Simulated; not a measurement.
# Ir6Pr2B4, a composed functional: a self-consistent calculation at fixed positions

Program: an electronic-structure code (development build), plane waves with its own PAW datasets. The cell is a slab in vacuum. It was generated, and needn't be a real material.

## Input

Lengths are in Å, energies in eV and positions fractional. Keys for the starting density, mixing and convergence are left out.

```yaml
crystal:
  lattice:
    - [5.419504, 0.0, 0.0]
    - [0.010352, -9.861786, 0.0]
    - [0.0, 0.0, 19.34633921]
  atoms:
    - { symbol: Ir, position: [0.356069, 0.207567, 0.48384029] }
    - { symbol: Ir, position: [0.895476, 0.74343, 0.54815411] }
    - { symbol: Ir, position: [0.101313, 0.415343, 0.43935961] }
    - { symbol: Ir, position: [0.597704, 0.981226, 0.5243496] }
    - { symbol: Ir, position: [0.816772, 0.225544, 0.47999216] }
    - { symbol: Ir, position: [0.332002, 0.763789, 0.56064039] }
    - { symbol: Pr, position: [0.04365, 0.916533, 0.4508153] }
    - { symbol: Pr, position: [0.576653, 0.461771, 0.52335016] }
    - { symbol: B, position: [0.578479, 0.759475, 0.48121912] }
    - { symbol: B, position: [0.056329, 0.307435, 0.54646264] }
    - { symbol: B, position: [0.038842, 0.620341, 0.49869653] }
    - { symbol: B, position: [0.601, 0.148158, 0.55921368] }
kpoints:
  mp_grid: { grid: [4, 2, 1], shift: [0.0, 0.5, 0.0] }
magnetization:
  spin_polarized: false
scf:
  occupations: { method: cold, width: 0.1309 }
  lower_state_search: "off"
hamiltonian:
  pseudopotentials: { kind: paw }
  xc:
    exchange: { pbe: { weight: 1.0, kappa: 0.773, mu: 0.129 } }
    correlation: pbe
efield:
  axis: 3
  dipole_correction: true
basis:
  ecutwfc: 420
```

## Result

- Free energy: -85022.2423 eV per cell, -7085.1869 eV per atom (its zero depends on the PAW datasets)
- Energy extrapolated to zero smearing: -85022.1767 eV per cell
- Valence electrons: 140
- k-points at the start of the run: 4
- Spin: not polarised

Electrons near each atom are the smooth valence density's integral over a sphere (radii in Å: Ir 1.40, Pr 1.40, B 1.15). The spheres may overlap, only waves up to 11 Å⁻¹ are summed, and the values aren't ionic charges.

| Atom | Electrons |
|---|---|
| Ir 1 | 16.16 |
| Ir 2 | 16.59 |
| Ir 3 | 15.87 |
| Ir 4 | 16.29 |
| Ir 5 | 16.33 |
| Ir 6 | 16.09 |
| Pr 7 | 10.46 |
| Pr 8 | 10.39 |
| B 9 | 2.76 |
| B 10 | 2.69 |
| B 11 | 3.32 |
| B 12 | 3.51 |

Long-wave Fourier components of the smooth valence density, as the integral over the cell of the density times exp(-iG·r), in electrons:

| h k l | d, Å | Re | Im |
|---|---|---|---|
| 0 0 1 | 19.346 | -133 | 3.36 |
| 0 1 0 | 9.862 | 7.12 | -2.77 |
| 0 0 2 | 9.673 | 114 | -6.09 |
| 0 1 1 | 8.786 | -20.8 | 6.77 |
| 0 1 -1 | 8.786 | 6.17 | 0.83 |
| 0 1 2 | 6.906 | 32.5 | -11.8 |
| 0 1 -2 | 6.906 | -16.7 | -1.42 |
| 0 0 3 | 6.449 | -87.0 | 7.74 |
| 1 0 0 | 5.420 | 2.30 | 0.80 |
| 0 1 3 | 5.397 | -40.2 | 16.7 |
| 0 1 -3 | 5.397 | 23.2 | 4.22 |
| 1 0 1 | 5.219 | -4.61 | -10.3 |
| 1 0 -1 | 5.219 | 1.98 | 6.88 |
| 0 2 0 | 4.931 | -24.1 | 14.6 |

This state isn't known to be the ground state. Spin polarisation was switched off, and a magnetic state may lie much lower.
